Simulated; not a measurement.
# Pb2F4Rh3LuB, a composed functional: a self-consistent calculation at fixed positions

Program: an electronic-structure code (development build), plane waves with its own PAW datasets. The cell is a stack of two films. It was generated, and needn't be a real material.

## Input

Lengths are in Å, energies in eV and positions fractional. Keys for the starting density, mixing and convergence are left out.

```yaml
crystal:
  lattice:
    - [4.271857, 0.001141, 7.0e-05]
    - [-0.001141, -4.257541, 0.00575]
    - [0.000173, -0.014092, 10.454023]
  atoms:
    - { symbol: Pb, position: [0.643517, 0.273452, 0.220532] }
    - { symbol: Pb, position: [0.150715, 0.755224, 0.511245] }
    - { symbol: F, position: [0.166787, 0.257146, 0.085416] }
    - { symbol: F, position: [0.635833, 0.749598, 0.36513] }
    - { symbol: F, position: [0.631847, 0.759048, 0.071908] }
    - { symbol: F, position: [0.121025, 0.263812, 0.371203] }
    - { symbol: Rh, position: [0.341195, 0.57673, 0.709976] }
    - { symbol: Rh, position: [0.824772, 0.546919, 0.891513] }
    - { symbol: Rh, position: [0.829382, 0.091435, 0.70425] }
    - { symbol: Lu, position: [0.343538, 0.086072, 0.898257] }
    - { symbol: B, position: [0.853447, 0.53432, 0.694558] }
kpoints:
  mp_grid: { grid: [4, 4, 2], shift: [0.0, 0.0, 0.5] }
magnetization:
  spin_polarized: false
scf:
  occupations: { method: fermi_dirac }
  lower_state_search: "off"
hamiltonian:
  pseudopotentials: { kind: paw }
  xc: { exchange: r2scan, correlation: pbe }
basis:
  ecutwfc: 500
```

## Result

- Free energy: -61222.8987 eV per cell, -5565.7181 eV per atom (its zero depends on the PAW datasets)
- Energy extrapolated to zero smearing: -61222.8434 eV per cell
- Valence electrons: 135
- k-points at the start of the run: 16
- Spin: not polarised

Electrons near each atom are the smooth valence density's integral over a sphere (radii in Å: Pb 1.40, F 0.96, Rh 1.40, Lu 1.40, B 1.15). The spheres may overlap, only waves up to 11 Å⁻¹ are summed, and the values aren't ionic charges.

| Atom | Electrons |
|---|---|
| Pb 1 | 11.68 |
| Pb 2 | 12.02 |
| F 3 | 6.74 |
| F 4 | 6.70 |
| F 5 | 6.71 |
| F 6 | 6.70 |
| Rh 7 | 16.61 |
| Rh 8 | 16.34 |
| Rh 9 | 16.47 |
| Lu 10 | 22.85 |
| B 11 | 3.36 |

Long-wave Fourier components of the smooth valence density, as its integral over the cell times exp(-iG·r), in electrons:

| h k l | d, Å | Re | Im |
|---|---|---|---|
| 0 0 1 | 10.454 | 14.4 | 30.1 |
| 0 0 2 | 5.227 | -10.9 | 15.1 |
| 1 0 0 | 4.272 | -5.76 | -3.50 |
| 0 1 0 | 4.258 | 0.28 | -7.03 |
| 1 0 1 | 3.954 | -4.47 | 6.65 |
| 1 0 -1 | 3.954 | -20.7 | -0.42 |
| 0 1 1 | 3.947 | -1.54 | -13.9 |
| 0 1 -1 | 3.939 | 9.93 | -17.0 |
| 0 0 3 | 3.485 | 4.27 | 0.86 |
| 1 0 2 | 3.308 | 12.7 | -18.7 |
| 1 0 -2 | 3.308 | 1.14 | -12.9 |
| 0 1 2 | 3.305 | 8.41 | 18.7 |
| 0 1 -2 | 3.297 | 2.89 | 9.72 |
| 1 -1 0 | 3.016 | 1.95 | -2.63 |

This state isn't known to be the ground state.
